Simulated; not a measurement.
# Bi2Te2Se, PBE: a self-consistent calculation at fixed positions

Program: an electronic-structure code (development build), plane waves with its own PAW datasets. The cell is a known structure type with other elements put in, then strained and with its atoms displaced. It was generated, and needn't be a real material.

## Input

Lengths are in Å, energies in eV and positions fractional. Keys for the starting density, mixing and convergence are left out.

```yaml
crystal:
  lattice:
    - [2.114582, 3.559243, 0.009351]
    - [-2.148844, 3.579024, 0.003611]
    - [0.025098, -2.36159, 9.834984]
  atoms:
    - { symbol: Bi, position: [0.410075, 0.416015, 0.219651] }
    - { symbol: Bi, position: [0.519231, 0.588981, 0.771149] }
    - { symbol: Te, position: [0.801042, 0.748865, 0.341382] }
    - { symbol: Te, position: [0.254734, 0.210372, 0.619696] }
    - { symbol: Se, position: [0.087174, 0.915621, 0.01637] }
kpoints:
  mp_grid: { grid: [5, 5, 2], shift: [0.0, 0.5, 0.5] }
magnetization:
  spin_polarized: false
scf:
  occupations: { method: fermi_dirac, width: 0.0988 }
  lower_state_search: "off"
hamiltonian:
  pseudopotentials: { kind: paw }
  xc: pbe
basis:
  ecutwfc: 420
```

## Result

- Free energy: -44219.9071 eV per cell, -8843.9814 eV per atom (its zero depends on the PAW datasets)
- Energy extrapolated to zero smearing: -44219.8958 eV per cell
- Valence electrons: 78
- k-points at the start of the run: 25
- Spin: not polarised

Electrons near each atom are the smooth valence density's integral over a sphere (radii in Å: Bi 1.40, Te 1.40, Se 1.40). The spheres may overlap, only waves up to 11 Å⁻¹ are summed, and the values aren't ionic charges.

| Atom | Electrons |
|---|---|
| Bi 1 | 12.96 |
| Bi 2 | 12.91 |
| Te 3 | 14.38 |
| Te 4 | 14.31 |
| Se 5 | 14.88 |

Long-wave Fourier components of the smooth valence density, as its integral over the cell times exp(-iG·r), in electrons:

| h k l | d, Å | Re | Im |
|---|---|---|---|
| 0 0 1 | 9.839 | 0.64 | -3.82 |
| 0 0 2 | 4.920 | -12.4 | -5.15 |
| 0 1 0 | 3.647 | -2.98 | 6.74 |
| 1 0 0 | 3.619 | -3.71 | -10.6 |
| 0 1 -1 | 3.567 | -1.48 | 6.75 |
| 1 1 -1 | 3.542 | 8.70 | -2.64 |
| 1 0 -1 | 3.535 | -3.39 | 0.78 |
| 1 1 0 | 3.472 | 2.53 | 3.10 |
| 0 1 1 | 3.289 | 12.8 | 8.06 |
| 0 0 3 | 3.280 | 19.4 | 2.09 |
| 1 0 1 | 3.274 | 14.5 | -9.74 |
| 1 1 -2 | 3.208 | 5.29 | -2.42 |
| 0 1 -2 | 3.121 | 42.8 | 4.20 |
| 1 0 -2 | 3.096 | 43.3 | -8.58 |

This state isn't known to be the ground state.
